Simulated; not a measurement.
# Ce2Si2O8, r2SCAN: a self-consistent calculation at fixed positions

Program: an electronic-structure code (development build), plane waves with its own PAW datasets. The cell is strained, with displaced atoms. It was generated, and needn't be a real material.

## Input

Lengths are in Å, energies in eV and positions fractional. Keys for the starting density, mixing and convergence are left out.

```yaml
crystal:
  lattice:
    - [-3.376658, 3.390053, 2.924404]
    - [3.485943, -3.502419, 3.173285]
    - [3.302639, 3.4284, -3.050574]
  atoms:
    - { symbol: Ce, position: [0.918023, 0.111028, 0.749571] }
    - { symbol: Ce, position: [0.126951, 0.881765, 0.268932] }
    - { symbol: Si, position: [0.381712, 0.626115, 0.743477] }
    - { symbol: Si, position: [0.598663, 0.398798, 0.237044] }
    - { symbol: O, position: [0.263527, 0.191176, 0.086103] }
    - { symbol: O, position: [0.149716, 0.621644, 0.908682] }
    - { symbol: O, position: [0.607046, 0.193985, 0.438555] }
    - { symbol: O, position: [0.247914, 0.308133, 0.613969] }
    - { symbol: O, position: [0.763857, 0.836036, 0.950058] }
    - { symbol: O, position: [0.839058, 0.723547, 0.448484] }
    - { symbol: O, position: [0.384331, 0.811598, 0.597996] }
    - { symbol: O, position: [0.7849, 0.416329, 0.041434] }
kpoints:
  mp_grid: { grid: [4, 4, 4], shift: [0.0, 0.5, 0.0] }
magnetization:
  spin_polarized: false
scf:
  occupations: { method: gaussian, width: 0.0436 }
  lower_state_search: standard
hamiltonian:
  pseudopotentials: { kind: paw }
  xc: r2scan
basis:
  ecutwfc: 500
```

## Result

- Free energy: -19019.9573 eV per cell, -1584.9964 eV per atom (its zero depends on the PAW datasets)
- Energy extrapolated to zero smearing: -19019.9573 eV per cell
- Valence electrons: 80
- k-points at the start of the run: 32
- Spin: not polarised

Electrons near each atom are the smooth valence density's integral over a sphere (radii in Å: Ce 1.40, Si 1.40, O 0.95). The spheres may overlap, only waves up to 11 Å⁻¹ are summed, and the values aren't ionic charges.

| Atom | Electrons |
|---|---|
| Ce 1 | 9.59 |
| Ce 2 | 9.73 |
| Si 3 | 7.43 |
| Si 4 | 7.18 |
| O 5 | 6.07 |
| O 6 | 5.78 |
| O 7 | 5.73 |
| O 8 | 6.04 |
| O 9 | 5.88 |
| O 10 | 6.04 |
| O 11 | 5.94 |
| O 12 | 5.83 |

Long-wave Fourier components of the smooth valence density, as its integral over the cell times exp(-iG·r), in electrons:

| h k l | d, Å | Re | Im |
|---|---|---|---|
| 1 -1 0 | 4.858 | 3.83 | -5.58 |
| 0 0 1 | 4.758 | 0.11 | 3.50 |
| 0 1 -1 | 4.626 | -6.05 | 0.47 |
| 0 1 0 | 4.614 | 5.49 | 1.36 |
| 1 0 0 | 4.462 | 7.52 | -1.92 |
| 1 0 -1 | 4.455 | 6.38 | 0.69 |
| 1 -1 1 | 3.407 | -19.3 | -0.14 |
| 1 -1 -1 | 3.392 | 21.7 | 0.57 |
| 1 1 -1 | 3.046 | -0.49 | -2.20 |
| 1 -2 1 | 2.797 | 6.60 | 5.47 |
| 1 -2 0 | 2.791 | 6.22 | 5.82 |
| 0 1 -2 | 2.723 | 4.34 | 1.20 |
| 0 1 1 | 2.716 | -4.98 | -1.55 |
| 2 -1 0 | 2.689 | 8.42 | -0.34 |

This state isn't known to be the ground state.
